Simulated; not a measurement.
# VCl2, LDA: a self-consistent calculation at fixed positions

Program: an electronic-structure code (development build), plane waves with its own PAW datasets. The cell is a known structure type with other elements put in, at an estimated volume. It was generated, and needn't be a real material.

## Input

Lengths are in Å, energies in eV and positions fractional. Keys for the starting density, mixing and convergence are left out.

```yaml
crystal:
  lattice:
    - [1.14205262, -3.51175447, 0.0]
    - [0.0, 1.94157751, -3.14117705]
    - [5.97025163, 0.0, 0.0]
  atoms:
    - { symbol: V, position: [0.0, 0.0, 0.0], spin: 2, spin_axis: [1.0, 0.0, 0.0] }
    - { symbol: Cl, position: [0.5, 0.75, 0.75] }
    - { symbol: Cl, position: [0.5, 0.25, 0.25] }
kpoints:
  mp_grid: { grid: [6, 6, 3], shift: [0.0, 0.0, 0.0] }
magnetization:
  noncollinear: true
  spin_orbit: false
  spin_spiral: { q: [0.25, 0.0, 0.0] }
scf:
  occupations: { method: fermi_dirac }
hamiltonian:
  pseudopotentials: { kind: paw }
  xc: lda
basis:
  ecutwfc: 420
```

## Result

- Free energy: -4951.3951 eV per cell, -1650.4650 eV per atom (its zero depends on the PAW datasets)
- Energy extrapolated to zero smearing: -4951.3909 eV per cell
- Valence electrons: 27
- k-points at the start of the run: 34
- Spin: spinor wavefunctions

Electrons near each atom are the smooth valence density's integral over a sphere (radii in Å: V 1.40, Cl 1.28). The spheres may overlap, only waves up to 11 Å⁻¹ are summed, and the values aren't ionic charges. The spin moments are the program's own, under a smooth weight round each atom that overlaps its neighbours', so an atom can show some of a neighbour's spin and they needn't add up to the total. Each is in the spiral's frame at its atom.

| Atom | Electrons | Spin moment (x, y, z), μB |
|---|---|---|
| V 1 | 11.90 | 2.34, 0.00, 0.00 |
| Cl 2 | 6.20 | 0.03, -0.01, 0.00 |
| Cl 3 | 6.20 | 0.03, 0.01, 0.00 |

Long-wave Fourier components of the smooth valence density, as the integral over the cell of the density times exp(-iG·r), in electrons:

| h k l | d, Å | Re | Im |
|---|---|---|---|
| 0 0 1 | 5.577 | 11.1 | 0.00 |
| 1 0 1 | 3.141 | 8.59 | 0.00 |
| 1 -1 0 | 3.141 | 8.58 | 0.00 |
| 0 1 0 | 3.141 | 8.58 | 0.00 |
| 1 0 0 | 2.987 | 1.41 | 0.00 |
| 0 1 1 | 2.987 | 1.40 | 0.00 |
| 1 -1 1 | 2.987 | 1.40 | 0.00 |
| 0 0 2 | 2.788 | 1.76 | 0.00 |
| 1 0 2 | 2.541 | 12.6 | 0.00 |
| 1 -1 -1 | 2.541 | 12.6 | 0.00 |
| 0 1 -1 | 2.541 | 12.6 | 0.00 |
| 1 0 -1 | 2.312 | 6.69 | 0.00 |
| 0 1 2 | 2.312 | 6.68 | 0.00 |
| 1 -1 2 | 2.312 | 6.68 | 0.00 |

This state isn't known to be the ground state.
